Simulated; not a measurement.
# NbNi3, PBEsol with spin-orbit coupling: a self-consistent calculation at fixed positions

Program: an electronic-structure code (development build), plane waves with its own PAW datasets. The cell is strained, with displaced atoms. It was generated, and needn't be a real material.

## Input

Lengths are in Å, energies in eV and positions fractional. Keys for the starting density, mixing and convergence are left out.

```yaml
crystal:
  lattice:
    - [-0.000724, 3.665224, -0.004671]
    - [3.694309, -0.000724, 0.005282]
    - [1.841387, 1.837031, -3.712524]
  atoms:
    - { symbol: Nb, position: [0.944978, 0.942279, 0.022743], spin: 1, spin_axis: [0.40622, 0.40526, -0.819] }
    - { symbol: Ni, position: [0.531303, 0.509141, 0.029347], spin: 2, spin_axis: [0.40622, 0.40526, -0.819] }
    - { symbol: Ni, position: [0.735277, 0.246378, 0.492736], spin: 2, spin_axis: [0.40622, 0.40526, -0.819] }
    - { symbol: Ni, position: [0.239991, 0.707769, 0.471869], spin: 2, spin_axis: [0.40622, 0.40526, -0.819] }
kpoints:
  mp_grid: { grid: [6, 5, 5], shift: [0.0, 0.0, 0.5] }
magnetization:
  noncollinear: true
  spin_orbit: true
scf:
  occupations: { method: fermi_dirac, width: 0.1092 }
hamiltonian:
  pseudopotentials: { kind: paw_fr }
  xc: pbesol
basis:
  ecutwfc: 420
```

## Result

- Free energy: -21912.6118 eV per cell, -5478.1529 eV per atom (its zero depends on the PAW datasets)
- Energy extrapolated to zero smearing: -21912.5731 eV per cell
- Valence electrons: 67
- k-points at the start of the run: 150
- Spin: spinor wavefunctions, with every site's spin moment under 0.01 μB

Electrons near each atom are the smooth valence density's integral over a sphere (radii in Å: Nb 1.40, Ni 1.38). The spheres may overlap, only waves up to 11 Å⁻¹ are summed, and the values aren't ionic charges.

| Atom | Electrons |
|---|---|
| Nb 1 | 11.70 |
| Ni 2 | 18.21 |
| Ni 3 | 17.98 |
| Ni 4 | 18.04 |

Long-wave Fourier components of the smooth valence density, as the integral over the cell of the density times exp(-iG·r), in electrons:

| h k l | d, Å | Re | Im |
|---|---|---|---|
| 0 0 1 | 3.713 | -6.68 | -7.24 |
| 0 1 0 | 3.311 | -10.6 | 3.03 |
| 0 1 1 | 3.304 | -1.38 | 6.41 |
| 1 0 1 | 3.290 | -7.30 | 6.54 |
| 1 0 0 | 3.283 | -7.35 | 5.32 |
| 1 -1 0 | 2.602 | -6.79 | -0.19 |
| 1 1 1 | 2.601 | -7.30 | -10.5 |
| 1 -1 1 | 2.135 | 36.4 | -3.15 |
| 1 1 0 | 2.131 | 35.0 | 4.67 |
| 1 1 2 | 2.130 | 31.9 | 4.44 |
| 1 -1 -1 | 2.127 | 36.2 | -2.80 |
| 0 1 -1 | 2.059 | -6.01 | 0.62 |
| 1 0 2 | 2.054 | -2.73 | 6.72 |
| 0 1 2 | 2.054 | -10.8 | 2.82 |

This state isn't known to be the ground state.
